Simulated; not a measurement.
# Gd2O2, PBE: a self-consistent calculation at fixed positions

Program: an electronic-structure code (development build), plane waves with its own PAW datasets. The cell is a known structure type with other elements put in, at an estimated volume. It was generated, and needn't be a real material.

## Input

Lengths are in Å, energies in eV and positions fractional. Keys for the starting density, mixing and convergence are left out.

```yaml
crystal:
  lattice:
    - [2.56418615, 2.56418615, 5.12837229]
    - [-2.56418615, 2.56418615, 0.0]
    - [2.56418615, 2.56418615, 0.0]
  atoms:
    - { symbol: Gd, position: [0.0, 0.0, 0.0] }
    - { symbol: Gd, position: [0.5, 0.5, 0.0] }
    - { symbol: O, position: [0.0, 0.5, 0.5] }
    - { symbol: O, position: [0.5, 0.0, 0.5] }
kpoints:
  mp_grid: { grid: [4, 5, 6], shift: [0.0, 0.0, 0.5] }
magnetization:
  spin_polarized: true
scf:
  occupations: { method: methfessel_paxton, width: 0.1259 }
hamiltonian:
  pseudopotentials: { kind: paw }
  xc: pbe
basis:
  ecutwfc: 420
```

## Result

- Free energy: -19805.1739 eV per cell, -4951.2935 eV per atom (its zero depends on the PAW datasets)
- Energy extrapolated to zero smearing: -19805.1737 eV per cell
- Valence electrons: 48
- k-points at the start of the run: 60 (the crystal's symmetry wasn't imposed)
- Spin: collinear
- Total spin moment of the cell: about 0.0 μB

Electrons near each atom are the smooth valence density's integral over a sphere (radii in Å: Gd 1.40, O 0.95). The spheres may overlap, only waves up to 11 Å⁻¹ are summed, and the values aren't ionic charges. The spin moments are the program's own, from other spheres that don't overlap.

| Atom | Electrons | Spin moment, μB |
|---|---|---|
| Gd 1 | 15.77 | -6.77 |
| Gd 2 | 15.77 | 6.77 |
| O 3 | 5.58 | 0.01 |
| O 4 | 5.58 | -0.01 |

Long-wave Fourier components of the smooth valence density, as its integral over the cell times exp(-iG·r), in electrons:

| h k l | d, Å | Re | Im |
|---|---|---|---|
| 0 0 1 | 2.961 | 11.8 | 0.00 |
| 1 1 0 | 2.961 | 11.8 | 0.00 |
| 1 -1 0 | 2.961 | 11.8 | 0.00 |
| 2 0 1 | 2.961 | 11.8 | 0.00 |
| 1 1 1 | 2.564 | 26.0 | 0.00 |
| 1 -1 1 | 2.564 | 26.0 | 0.00 |
| 2 0 0 | 2.564 | 26.0 | 0.00 |
| 0 2 0 | 1.813 | 16.2 | 0.00 |
| 2 0 2 | 1.813 | 16.2 | 0.00 |
| 1 1 -1 | 1.813 | 16.2 | 0.00 |
| 1 -1 -1 | 1.813 | 16.2 | 0.00 |
| 3 1 1 | 1.813 | 16.2 | 0.00 |
| 3 -1 1 | 1.813 | 16.2 | 0.00 |
| 0 2 1 | 1.546 | 4.13 | 0.00 |

This state isn't known to be the ground state.
